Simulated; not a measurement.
# Ru2Si2Ho, PBE +U: a self-consistent calculation at fixed positions

Program: an electronic-structure code (development build), plane waves with its own PAW datasets. The cell is strained, with displaced atoms. It was generated, and needn't be a real material.

## Input

Lengths are in Å, energies in eV and positions fractional. Keys for the starting density, mixing and convergence are left out.

```yaml
crystal:
  lattice:
    - [0.085891, 4.264983, 0.038289]
    - [4.238884, 0.085891, -0.126716]
    - [2.307728, 2.13152, -4.768006]
  atoms:
    - { symbol: Ru, position: [0.757445, 0.272033, 0.496554] }
    - { symbol: Ru, position: [0.25971, 0.730523, 0.536823] }
    - { symbol: Si, position: [0.299384, 0.298444, 0.288758] }
    - { symbol: Si, position: [0.660086, 0.666091, 0.700828] }
    - { symbol: Ho, position: [0.993572, 0.953326, 0.044196] }
kpoints:
  mp_grid: { grid: [5, 5, 4], shift: [0.5, 0.5, 0.0] }
magnetization:
  spin_polarized: true
scf:
  occupations: { method: fermi_dirac }
hamiltonian:
  pseudopotentials: { kind: paw }
  xc: pbe
  hubbard:
    projectors: all-electron-ortho-atomic
    sites:
      - { species: Ho, l: f, u_eff: 6.3 }
      - { species: Ru, l: d, u_eff: 4.0 }
basis:
  ecutwfc: 420
```

## Result

- Free energy: -24343.4718 eV per cell, -4868.6944 eV per atom (its zero depends on the PAW datasets)
- Energy extrapolated to zero smearing: -24343.4396 eV per cell
- Valence electrons: 61
- k-points at the start of the run: 51
- Spin: collinear
- Total spin moment of the cell: about 4.1 μB

Electrons near each atom are the smooth valence density's integral over a sphere (radii in Å: Ru 1.40, Si 1.40, Ho 1.40). The spheres may overlap, only waves up to 11 Å⁻¹ are summed, and the values aren't ionic charges. The spin moments are the program's own, from other spheres that don't overlap.

| Atom | Electrons | Spin moment, μB |
|---|---|---|
| Ru 1 | 15.70 | -0.01 |
| Ru 2 | 15.71 | -0.01 |
| Si 3 | 4.08 | 0.00 |
| Si 4 | 4.12 | 0.00 |
| Ho 5 | 18.70 | 4.02 |

Long-wave Fourier components of the smooth valence density, as its integral over the cell times exp(-iG·r), in electrons:

| h k l | d, Å | Re | Im |
|---|---|---|---|
| 0 0 1 | 4.717 | -10.7 | -2.01 |
| 0 1 1 | 3.951 | 12.8 | -0.19 |
| 1 0 0 | 3.913 | 13.9 | 0.43 |
| 1 0 1 | 3.855 | 15.4 | -4.61 |
| 0 1 0 | 3.775 | 10.2 | 4.33 |
| 1 1 1 | 3.066 | -4.18 | 4.76 |
| 1 -1 0 | 2.942 | -4.26 | -2.38 |
| 1 1 2 | 2.607 | 27.9 | -7.10 |
| 0 1 2 | 2.601 | 14.7 | -3.36 |
| 1 -1 -1 | 2.562 | 28.0 | 1.22 |
| 1 0 -1 | 2.555 | 10.4 | 3.74 |
| 1 1 0 | 2.536 | 26.5 | 2.51 |
| 1 0 2 | 2.506 | 7.03 | -4.45 |
| 0 1 -1 | 2.453 | 14.4 | 6.58 |

This state isn't known to be the ground state. An open f shell has many self-consistent states, and a run often ends in a higher one.
